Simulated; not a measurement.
# Ca3Al6Ge6, r2SCAN: a self-consistent calculation at fixed positions

Program: an electronic-structure code (development build), plane waves with its own PAW datasets. The cell is a slab in vacuum. It was generated, and needn't be a real material.

## Input

Lengths are in Å, energies in eV and positions fractional. Keys for the starting density, mixing and convergence are left out.

```yaml
crystal:
  lattice:
    - [4.236163, 0.0, 0.0]
    - [0.029319, 7.246498, 0.0]
    - [0.0, 0.0, 26.58329832]
  atoms:
    - { symbol: Ca, position: [0.596943, 0.013419, 0.41317004] }
    - { symbol: Ca, position: [0.096888, 0.003885, 0.54665375] }
    - { symbol: Ca, position: [0.599383, 0.023755, 0.68025036] }
    - { symbol: Al, position: [0.579834, 0.629038, 0.31974964] }
    - { symbol: Al, position: [0.089529, 0.629555, 0.45691213] }
    - { symbol: Al, position: [0.583753, 0.64414, 0.59274809] }
    - { symbol: Al, position: [0.088261, 0.376191, 0.36451572] }
    - { symbol: Al, position: [0.580954, 0.382047, 0.49918201] }
    - { symbol: Al, position: [0.100738, 0.391416, 0.63331735] }
    - { symbol: Ge, position: [0.598688, 0.258072, 0.32040644] }
    - { symbol: Ge, position: [0.105934, 0.271805, 0.45696902] }
    - { symbol: Ge, position: [0.608527, 0.276565, 0.59139742] }
    - { symbol: Ge, position: [0.098196, 0.724825, 0.36593448] }
    - { symbol: Ge, position: [0.614999, 0.736469, 0.49999311] }
    - { symbol: Ge, position: [0.104769, 0.755315, 0.63516019] }
kpoints:
  mp_grid: { grid: [4, 3, 1], shift: [0.0, 0.5, 0.0] }
magnetization:
  spin_polarized: false
scf:
  occupations: { method: fermi_dirac }
  lower_state_search: "off"
hamiltonian:
  pseudopotentials: { kind: paw }
  xc: r2scan
efield:
  axis: 3
  dipole_correction: true
basis:
  ecutwfc: 500
```

## Result

- Free energy: -34526.9640 eV per cell, -2301.7976 eV per atom (its zero depends on the PAW datasets)
- Energy extrapolated to zero smearing: -34526.8684 eV per cell
- Valence electrons: 132
- k-points at the start of the run: 7
- Spin: not polarised

Electrons near each atom are the smooth valence density's integral over a sphere (radii in Å: Ca 1.40, Al 1.40, Ge 1.40). The spheres may overlap, only waves up to 11 Å⁻¹ are summed, and the values aren't ionic charges.

| Atom | Electrons |
|---|---|
| Ca 1 | 8.40 |
| Ca 2 | 8.42 |
| Ca 3 | 8.33 |
| Al 4 | 1.88 |
| Al 5 | 2.14 |
| Al 6 | 2.09 |
| Al 7 | 2.12 |
| Al 8 | 2.13 |
| Al 9 | 1.97 |
| Ge 10 | 12.85 |
| Ge 11 | 13.22 |
| Ge 12 | 13.19 |
| Ge 13 | 13.13 |
| Ge 14 | 13.22 |
| Ge 15 | 13.10 |

Long-wave Fourier components of the smooth valence density, as its integral over the cell times exp(-iG·r), in electrons:

| h k l | d, Å | Re | Im |
|---|---|---|---|
| 0 0 1 | 26.583 | -98.9 | -3.89 |
| 0 0 2 | 13.292 | 29.2 | 1.93 |
| 0 0 3 | 8.861 | 20.8 | 3.56 |
| 0 1 0 | 7.247 | 9.03 | -1.67 |
| 0 1 1 | 6.991 | -13.1 | 8.01 |
| 0 1 -1 | 6.991 | 0.63 | -8.42 |
| 0 0 4 | 6.646 | -23.3 | -4.73 |
| 0 1 2 | 6.362 | 5.24 | -4.02 |
| 0 1 -2 | 6.362 | -3.45 | 7.98 |
| 0 1 3 | 5.610 | 6.38 | -2.43 |
| 0 1 -3 | 5.610 | -3.07 | 5.07 |
| 0 0 5 | 5.317 | -1.70 | -1.96 |
| 0 1 4 | 4.898 | -8.38 | 2.81 |
| 0 1 -4 | 4.898 | 7.74 | -14.1 |

This state isn't known to be the ground state.
